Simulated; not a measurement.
# Ti2O8Mn4, PBE +U: a self-consistent calculation at fixed positions

Program: an electronic-structure code (development build), plane waves with its own PAW datasets. The cell is a known structure type with other elements put in, at an estimated volume. It was generated, and needn't be a real material.

## Input

Lengths are in Å, energies in eV and positions fractional. Keys for the starting density, mixing and convergence are left out.

```yaml
crystal:
  lattice:
    - [0.0, 4.17396426, 4.17396426]
    - [4.17396426, 0.0, 4.17396426]
    - [4.17396426, 4.17396426, 0.0]
  atoms:
    - { symbol: Ti, position: [0.0, 0.0, 0.0], spin: 1.0 }
    - { symbol: Ti, position: [0.25, 0.25, 0.25], spin: 1.0 }
    - { symbol: O, position: [0.382, 0.382, 0.382] }
    - { symbol: O, position: [0.396, 0.868, 0.868] }
    - { symbol: O, position: [0.382, 0.382, 0.854] }
    - { symbol: O, position: [0.868, 0.396, 0.868] }
    - { symbol: O, position: [0.854, 0.382, 0.382] }
    - { symbol: O, position: [0.868, 0.868, 0.868] }
    - { symbol: O, position: [0.382, 0.854, 0.382] }
    - { symbol: O, position: [0.868, 0.868, 0.396] }
    - { symbol: Mn, position: [0.625, 0.625, 0.625], spin: 4.5 }
    - { symbol: Mn, position: [0.125, 0.625, 0.625], spin: -4.5 }
    - { symbol: Mn, position: [0.625, 0.625, 0.125], spin: -4.5 }
    - { symbol: Mn, position: [0.625, 0.125, 0.625], spin: -4.5 }
kpoints:
  mp_grid: { grid: [4, 4, 4], shift: [0.0, 0.0, 0.0] }
magnetization:
  spin_polarized: true
scf:
  occupations: { method: fermi_dirac, width: 0.0554 }
hamiltonian:
  pseudopotentials: { kind: paw }
  xc: pbe
  hubbard:
    projectors: all-electron-ortho-atomic
    sites:
      - { species: Mn, l: d, u_eff: 2.75 }
      - { species: Ti, l: d, u_eff: 5.34 }
basis:
  ecutwfc: 420
```

## Result

- Free energy: -25128.9481 eV per cell, -1794.9249 eV per atom (its zero depends on the PAW datasets)
- Energy extrapolated to zero smearing: -25128.9480 eV per cell
- Valence electrons: 132
- k-points at the start of the run: 13
- Spin: collinear
- Total spin moment of the cell: about -20.0 μB

Electrons near each atom are the smooth valence density's integral over a sphere (radii in Å: Ti 1.40, O 0.95, Mn 1.40). The spheres may overlap, only waves up to 11 Å⁻¹ are summed, and the values aren't ionic charges. The spin moments are the program's own, from other spheres that don't overlap.

| Atom | Electrons | Spin moment, μB |
|---|---|---|
| Ti 1 | 11.69 | -0.52 |
| Ti 2 | 11.69 | -0.52 |
| O 3 | 5.82 | -0.02 |
| O 4 | 5.82 | -0.02 |
| O 5 | 5.82 | -0.02 |
| O 6 | 5.82 | -0.02 |
| O 7 | 5.82 | -0.02 |
| O 8 | 5.82 | -0.02 |
| O 9 | 5.82 | -0.02 |
| O 10 | 5.82 | -0.02 |
| Mn 11 | 14.95 | -3.90 |
| Mn 12 | 14.95 | -3.90 |
| Mn 13 | 14.95 | -3.90 |
| Mn 14 | 14.95 | -3.90 |

Long-wave Fourier components of the smooth valence density, as its integral over the cell times exp(-iG·r), in electrons:

| h k l | d, Å | Re | Im |
|---|---|---|---|
| 0 0 1 | 4.820 | -10.5 | 10.5 |
| 0 1 0 | 4.820 | -10.5 | 10.5 |
| 1 0 0 | 4.820 | -10.5 | 10.5 |
| 1 1 1 | 4.820 | -10.5 | -10.5 |
| 0 1 -1 | 2.951 | 14.3 | 0.00 |
| 1 0 -1 | 2.951 | 14.3 | 0.00 |
| 1 1 2 | 2.951 | 14.4 | 0.00 |
| 1 2 1 | 2.951 | 14.4 | 0.00 |
| 1 -1 0 | 2.951 | 14.3 | 0.00 |
| 2 1 1 | 2.951 | 14.4 | 0.00 |
| 0 1 2 | 2.517 | 18.8 | 18.8 |
| 0 2 1 | 2.517 | 18.8 | 18.8 |
| 1 0 2 | 2.517 | 18.8 | 18.8 |
| 1 2 2 | 2.517 | 18.8 | -18.8 |

This state isn't known to be the ground state.
